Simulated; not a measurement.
# Fe5Se4Cu6, r2SCAN: a self-consistent calculation at fixed positions

Program: an electronic-structure code (development build), plane waves with its own PAW datasets. The system is an isolated atom, molecule or cluster in a periodic box.

## Input

Lengths are in Å, energies in eV and positions fractional. Keys for the starting density, mixing and convergence are left out.

```yaml
crystal:
  lattice:
    - [14.908059, 0.0, 0.0]
    - [0.0, 14.908059, 0.0]
    - [0.0, 0.0, 14.908059]
  atoms:
    - { symbol: Fe, position: [0.316847687, 0.316847687, 0.500146376] }
    - { symbol: Se, position: [0.40890004, 0.411976998, 0.408295359] }
    - { symbol: Se, position: [0.404870689, 0.592052353, 0.591851017] }
    - { symbol: Fe, position: [0.316847687, 0.683152313, 0.500146376] }
    - { symbol: Cu, position: [0.5, 0.316847687, 0.500073188] }
    - { symbol: Cu, position: [0.5, 0.316847687, 0.317103034] }
    - { symbol: Cu, position: [0.5, 0.316847687, 0.683043342] }
    - { symbol: Fe, position: [0.5, 0.5, 0.5] }
    - { symbol: Fe, position: [0.683152313, 0.316847687, 0.500146376] }
    - { symbol: Se, position: [0.59109996, 0.588023002, 0.408295359] }
    - { symbol: Se, position: [0.595129311, 0.407947647, 0.591851017] }
    - { symbol: Cu, position: [0.5, 0.683152313, 0.500073188] }
    - { symbol: Cu, position: [0.5, 0.683152313, 0.317103034] }
    - { symbol: Cu, position: [0.5, 0.683152313, 0.683043342] }
    - { symbol: Fe, position: [0.683152313, 0.683152313, 0.500146376] }
kpoints:
  mp_grid: { grid: [1, 1, 1], shift: [0.0, 0.0, 0.0] }
magnetization:
  spin_polarized: false
scf:
  occupations: { method: fermi_dirac }
  lower_state_search: "off"
hamiltonian:
  pseudopotentials: { kind: paw }
  xc: r2scan
basis:
  ecutwfc: 500
```

## Result

- Free energy: -84094.7405 eV per cell, -5606.3160 eV per atom (its zero depends on the PAW datasets)
- Energy extrapolated to zero smearing: -84094.2531 eV per cell
- Valence electrons: 258
- k-points at the start of the run: 1
- Spin: not polarised

Electrons near each atom are the smooth valence density's integral over a sphere (radii in Å: Fe 1.40, Se 1.40, Cu 1.40). The spheres may overlap, only waves up to 11 Å⁻¹ are summed, and the values aren't ionic charges.

| Atom | Electrons |
|---|---|
| Fe 1 | 15.05 |
| Se 2 | 15.14 |
| Se 3 | 15.14 |
| Fe 4 | 15.11 |
| Cu 5 | 18.47 |
| Cu 6 | 18.12 |
| Cu 7 | 18.11 |
| Fe 8 | 15.77 |
| Fe 9 | 15.11 |
| Se 10 | 15.14 |
| Se 11 | 15.14 |
| Cu 12 | 18.47 |
| Cu 13 | 18.12 |
| Cu 14 | 18.11 |
| Fe 15 | 15.05 |

Long-wave Fourier components of the smooth valence density, as its integral over the cell times exp(-iG·r), in electrons:

| h k l | d, Å | Re | Im |
|---|---|---|---|
| 0 0 1 | 14.908 | -200 | 0.13 |
| 0 1 0 | 14.908 | -140 | 0.00 |
| 1 0 0 | 14.908 | -206 | 0.00 |
| 0 1 1 | 10.542 | 112 | 0.17 |
| 0 1 -1 | 10.542 | 112 | -0.17 |
| 1 0 1 | 10.542 | 152 | 0.17 |
| 1 0 -1 | 10.542 | 152 | -0.17 |
| 1 1 0 | 10.542 | 115 | 0.00 |
| 1 -1 0 | 10.542 | 114 | 0.00 |
| 1 1 1 | 8.607 | -88.9 | 9.63 |
| 1 1 -1 | 8.607 | -88.9 | -9.63 |
| 1 -1 1 | 8.607 | -87.8 | -10.3 |
| 1 -1 -1 | 8.607 | -87.8 | 10.3 |
| 0 0 2 | 7.454 | 87.2 | -0.15 |

This state isn't known to be the ground state.
